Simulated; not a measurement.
# SO2, B3LYP: a self-consistent calculation at fixed positions

Program: an electronic-structure code (development build), plane waves with its own PAW datasets. The system is an isolated atom, molecule or cluster in a periodic box.

## Input

Lengths are in Å, energies in eV and positions fractional. Keys for the starting density, mixing and convergence are left out.

```yaml
crystal:
  lattice:
    - [13.066991, 0.0, 0.0]
    - [0.0, 13.066991, 0.0]
    - [0.0, 0.0, 13.066991]
  atoms:
    - { symbol: S, position: [0.5, 0.5, 0.5] }
    - { symbol: O, position: [0.5, 0.5, 0.616068763] }
    - { symbol: O, position: [0.5, 0.5, 0.383931237] }
kpoints:
  mp_grid: { grid: [1, 1, 1], shift: [0, 0, 0] }
magnetization:
  spin_polarized: false
scf:
  occupations: { method: fermi_dirac }
hamiltonian:
  pseudopotentials: { kind: paw }
  xc: b3lyp
basis:
  ecutwfc: 420
```

## Result

- Free energy: -2040.7314 eV per cell, -680.2438 eV per atom (its zero depends on the PAW datasets)
- Valence electrons: 18
- k-points at the start of the run: 1
- Spin: not polarised

Electrons near each atom are the smooth valence density's integral over a sphere (radii in Å: S 1.32, O 0.95). The spheres may overlap, only waves up to 11 Å⁻¹ are summed, and the values aren't ionic charges.

| Atom | Electrons |
|---|---|
| S 1 | 7.11 |
| O 2 | 5.68 |
| O 3 | 5.68 |

Long-wave Fourier components of the smooth valence density, as its integral over the cell times exp(-iG·r), in electrons:

| h k l | d, Å | Re | Im |
|---|---|---|---|
| 0 0 1 | 13.067 | -14.4 | 0.00 |
| 0 1 0 | 13.067 | -17.5 | 0.00 |
| 1 0 0 | 13.067 | -17.5 | 0.00 |
| 0 1 1 | 9.240 | 13.9 | 0.00 |
| 0 1 -1 | 9.240 | 13.9 | 0.00 |
| 1 0 1 | 9.240 | 13.9 | 0.00 |
| 1 0 -1 | 9.240 | 13.9 | 0.00 |
| 1 1 0 | 9.240 | 17.0 | 0.00 |
| 1 -1 0 | 9.240 | 17.0 | 0.00 |
| 1 1 1 | 7.544 | -13.5 | 0.00 |
| 1 1 -1 | 7.544 | -13.5 | 0.00 |
| 1 -1 1 | 7.544 | -13.5 | 0.00 |
| 1 -1 -1 | 7.544 | -13.5 | 0.00 |
| 0 0 2 | 6.534 | 5.82 | 0.00 |

This state isn't known to be the ground state.
